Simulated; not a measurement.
# K2Mn2F8, a composed functional: a self-consistent calculation at fixed positions

Program: an electronic-structure code (development build), plane waves with its own PAW datasets. The cell is a known structure type with other elements put in, then strained and with its atoms displaced. It was generated, and needn't be a real material.

## Input

Lengths are in Å, energies in eV and positions fractional. Keys for the starting density, mixing and convergence are left out.

```yaml
crystal:
  lattice:
    - [4.27577, 0.023924, -0.023581]
    - [2.095085, -7.606927, -0.030753]
    - [0.033526, -0.015069, -6.082954]
  atoms:
    - { symbol: K, position: [0.84135, 0.314019, 0.544263] }
    - { symbol: K, position: [0.158356, 0.689079, 0.042928] }
    - { symbol: Mn, position: [0.426369, 0.170079, 0.997699], spin: 4.5 }
    - { symbol: Mn, position: [0.581176, 0.839594, 0.507103], spin: 4.5 }
    - { symbol: F, position: [0.347684, 0.333161, 0.277586] }
    - { symbol: F, position: [0.660341, 0.674217, 0.781201] }
    - { symbol: F, position: [0.295967, 0.399004, 0.805162] }
    - { symbol: F, position: [0.701504, 0.597035, 0.298036] }
    - { symbol: F, position: [0.459571, 0.075224, 0.657618] }
    - { symbol: F, position: [0.536797, 0.927555, 0.148525] }
    - { symbol: F, position: [0.922049, 0.168216, 0.980135] }
    - { symbol: F, position: [0.079384, 0.83978, 0.485216] }
kpoints:
  mp_grid: { grid: [4, 3, 3], shift: [0.5, 0.5, 0.5] }
magnetization:
  spin_polarized: true
scf:
  occupations: { method: fermi_dirac }
hamiltonian:
  pseudopotentials: { kind: paw }
  xc: { exchange: { rpbe: 0.21, rpw86: 0.79 }, correlation: lda }
basis:
  ecutwfc: 420
```

## Result

- Free energy: -17635.3759 eV per cell, -1469.6147 eV per atom (its zero depends on the PAW datasets)
- Energy extrapolated to zero smearing: -17635.3116 eV per cell
- Valence electrons: 104
- k-points at the start of the run: 18
- Spin: collinear
- Total spin moment of the cell: about 8.0 μB

Electrons near each atom are the smooth valence density's integral over a sphere (radii in Å: K 1.40, Mn 1.40, F 0.96). The spheres may overlap, only waves up to 11 Å⁻¹ are summed, and the values aren't ionic charges. The spin moments are the program's own, from other spheres that don't overlap.

| Atom | Electrons | Spin moment, μB |
|---|---|---|
| K 1 | 7.84 | 0.00 |
| K 2 | 7.84 | 0.00 |
| Mn 3 | 13.89 | 3.46 |
| Mn 4 | 13.84 | 3.51 |
| F 5 | 6.63 | 0.03 |
| F 6 | 6.63 | 0.04 |
| F 7 | 6.63 | -0.02 |
| F 8 | 6.62 | -0.06 |
| F 9 | 6.68 | 0.03 |
| F 10 | 6.66 | 0.02 |
| F 11 | 6.66 | 0.04 |
| F 12 | 6.66 | 0.03 |

Long-wave Fourier components of the smooth valence density, as its integral over the cell times exp(-iG·r), in electrons:

| h k l | d, Å | Re | Im |
|---|---|---|---|
| 0 1 0 | 7.619 | 9.17 | -0.61 |
| 0 0 1 | 6.083 | 0.76 | 1.11 |
| 0 1 1 | 4.765 | 4.29 | -16.0 |
| 0 1 -1 | 4.742 | -5.72 | -18.0 |
| 1 0 0 | 4.128 | -25.5 | 0.48 |
| 1 1 0 | 4.104 | -23.9 | 0.84 |
| 0 2 0 | 3.809 | -20.8 | 1.40 |
| 1 0 1 | 3.431 | -0.59 | -14.1 |
| 1 1 1 | 3.421 | 0.85 | 13.2 |
| 1 0 -1 | 3.401 | -0.56 | -13.7 |
| 1 1 -1 | 3.384 | -0.96 | 15.7 |
| 1 -1 0 | 3.289 | 0.69 | -0.35 |
| 1 2 0 | 3.253 | 1.73 | -0.30 |
| 0 2 1 | 3.236 | 3.70 | -30.0 |

This state isn't known to be the ground state.
